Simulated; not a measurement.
# Cr8Rb4, r2SCAN: a self-consistent calculation at fixed positions

Program: an electronic-structure code (development build), plane waves with its own PAW datasets. The cell is a known structure type with other elements put in, then strained and with its atoms displaced. It was generated, and needn't be a real material.

## Input

Lengths are in Å, energies in eV and positions fractional. Keys for the starting density, mixing and convergence are left out.

```yaml
crystal:
  lattice:
    - [5.991181, 0.021564, -0.012567]
    - [-2.976915, 5.162825, 0.006811]
    - [-0.020397, 0.000989, 9.787003]
  atoms:
    - { symbol: Cr, position: [0.858836, 0.676896, 0.240975] }
    - { symbol: Cr, position: [0.156614, 0.825202, 0.707264] }
    - { symbol: Cr, position: [0.353574, 0.187906, 0.259909] }
    - { symbol: Cr, position: [0.147042, 0.324628, 0.747135] }
    - { symbol: Cr, position: [0.857784, 0.169398, 0.220051] }
    - { symbol: Cr, position: [0.727765, 0.848345, 0.748223] }
    - { symbol: Cr, position: [0.970468, 0.987652, 0.00913] }
    - { symbol: Cr, position: [0.958411, 0.932275, 0.510492] }
    - { symbol: Rb, position: [0.325251, 0.678197, 0.068868] }
    - { symbol: Rb, position: [0.659926, 0.325037, 0.53631] }
    - { symbol: Rb, position: [0.365728, 0.674373, 0.440931] }
    - { symbol: Rb, position: [0.653755, 0.273978, 0.936246] }
kpoints:
  mp_grid: { grid: [4, 4, 2], shift: [0.0, 0.5, 0.0] }
magnetization:
  spin_polarized: false
scf:
  occupations: { method: gaussian, width: 0.1239 }
  lower_state_search: "off"
hamiltonian:
  pseudopotentials: { kind: paw }
  xc: r2scan
basis:
  ecutwfc: 500
```

## Result

- Free energy: -40143.1285 eV per cell, -3345.2607 eV per atom (its zero depends on the PAW datasets)
- Energy extrapolated to zero smearing: -40143.0154 eV per cell
- Valence electrons: 148
- k-points at the start of the run: 16
- Spin: not polarised

Electrons near each atom are the smooth valence density's integral over a sphere (radii in Å: Cr 1.40, Rb 1.40). The spheres may overlap, only waves up to 11 Å⁻¹ are summed, and the values aren't ionic charges.

| Atom | Electrons |
|---|---|
| Cr 1 | 12.90 |
| Cr 2 | 12.97 |
| Cr 3 | 12.83 |
| Cr 4 | 12.84 |
| Cr 5 | 12.94 |
| Cr 6 | 12.99 |
| Cr 7 | 12.95 |
| Cr 8 | 13.01 |
| Rb 9 | 7.54 |
| Rb 10 | 7.55 |
| Rb 11 | 7.54 |
| Rb 12 | 7.54 |

Long-wave Fourier components of the smooth valence density, as its integral over the cell times exp(-iG·r), in electrons:

| h k l | d, Å | Re | Im |
|---|---|---|---|
| 0 0 1 | 9.787 | -2.14 | -1.46 |
| 1 0 0 | 5.201 | 29.0 | 7.03 |
| 0 1 0 | 5.173 | 25.2 | 4.21 |
| 1 -1 0 | 5.168 | 24.1 | -1.09 |
| 0 0 2 | 4.894 | -25.8 | -12.9 |
| 1 0 -1 | 4.599 | -6.64 | -1.34 |
| 1 0 1 | 4.586 | 10.2 | 8.35 |
| 1 -1 -1 | 4.577 | 9.47 | 6.38 |
| 0 1 1 | 4.574 | -9.45 | -4.61 |
| 0 1 -1 | 4.573 | 13.8 | -10.5 |
| 1 -1 1 | 4.563 | -13.2 | 9.71 |
| 1 0 -2 | 3.570 | -3.58 | 14.6 |
| 1 -1 -2 | 3.560 | -1.24 | -0.98 |
| 1 0 2 | 3.558 | -5.41 | -7.41 |

This state isn't known to be the ground state.
